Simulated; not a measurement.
# FeP, r2SCAN: a self-consistent calculation at fixed positions

Program: an electronic-structure code (development build), plane waves with its own PAW datasets. The cell is a known structure type with other elements put in, at an estimated volume. It was generated, and needn't be a real material.

## Input

Lengths are in Å, energies in eV and positions fractional. Keys for the starting density, mixing and convergence are left out.

```yaml
crystal:
  lattice:
    - [0.0, 2.5795006, 2.5795006]
    - [2.5795006, 0.0, 2.5795006]
    - [2.5795006, 2.5795006, 0.0]
  atoms:
    - { symbol: Fe, position: [0.0, 0.0, 0.0], spin: 5.0 }
    - { symbol: P, position: [0.5, 0.5, 0.5] }
kpoints:
  mp_grid: { grid: [6, 6, 6], shift: [0.0, 0.0, 0.0] }
magnetization:
  spin_polarized: true
scf:
  occupations: { method: fermi_dirac }
hamiltonian:
  pseudopotentials: { kind: paw }
  xc: r2scan
basis:
  ecutwfc: 500
```

## Result

- Free energy: -5244.5310 eV per cell, -2622.2655 eV per atom (its zero depends on the PAW datasets)
- Energy extrapolated to zero smearing: -5244.4887 eV per cell
- Valence electrons: 21
- k-points at the start of the run: 16
- Spin: collinear
- Total spin moment of the cell: about 3.6 μB

Electrons near each atom are the smooth valence density's integral over a sphere (radii in Å: Fe 1.40, P 1.39). The spheres may overlap, only waves up to 11 Å⁻¹ are summed, and the values aren't ionic charges. The spin moments are the program's own, from other spheres that don't overlap.

| Atom | Electrons | Spin moment, μB |
|---|---|---|
| Fe 1 | 15.14 | 3.38 |
| P 2 | 4.51 | 0.07 |

Long-wave Fourier components of the smooth valence density, as its integral over the cell times exp(-iG·r), in electrons:

| h k l | d, Å | Re | Im |
|---|---|---|---|
| 0 0 1 | 2.979 | 9.51 | 0.00 |
| 0 1 0 | 2.979 | 9.51 | 0.00 |
| 1 0 0 | 2.979 | 9.51 | 0.00 |
| 1 1 1 | 2.979 | 9.51 | 0.00 |
| 0 1 1 | 2.579 | 11.4 | 0.00 |
| 1 0 1 | 2.579 | 11.4 | 0.00 |
| 1 1 0 | 2.579 | 11.4 | 0.00 |
| 0 1 -1 | 1.824 | 7.71 | 0.00 |
| 1 0 -1 | 1.824 | 7.71 | 0.00 |
| 1 1 2 | 1.824 | 7.71 | 0.00 |
| 1 -1 0 | 1.824 | 7.71 | 0.00 |
| 1 2 1 | 1.824 | 7.71 | 0.00 |
| 2 1 1 | 1.824 | 7.71 | 0.00 |
| 0 1 2 | 1.556 | 6.50 | 0.00 |

This state isn't known to be the ground state.
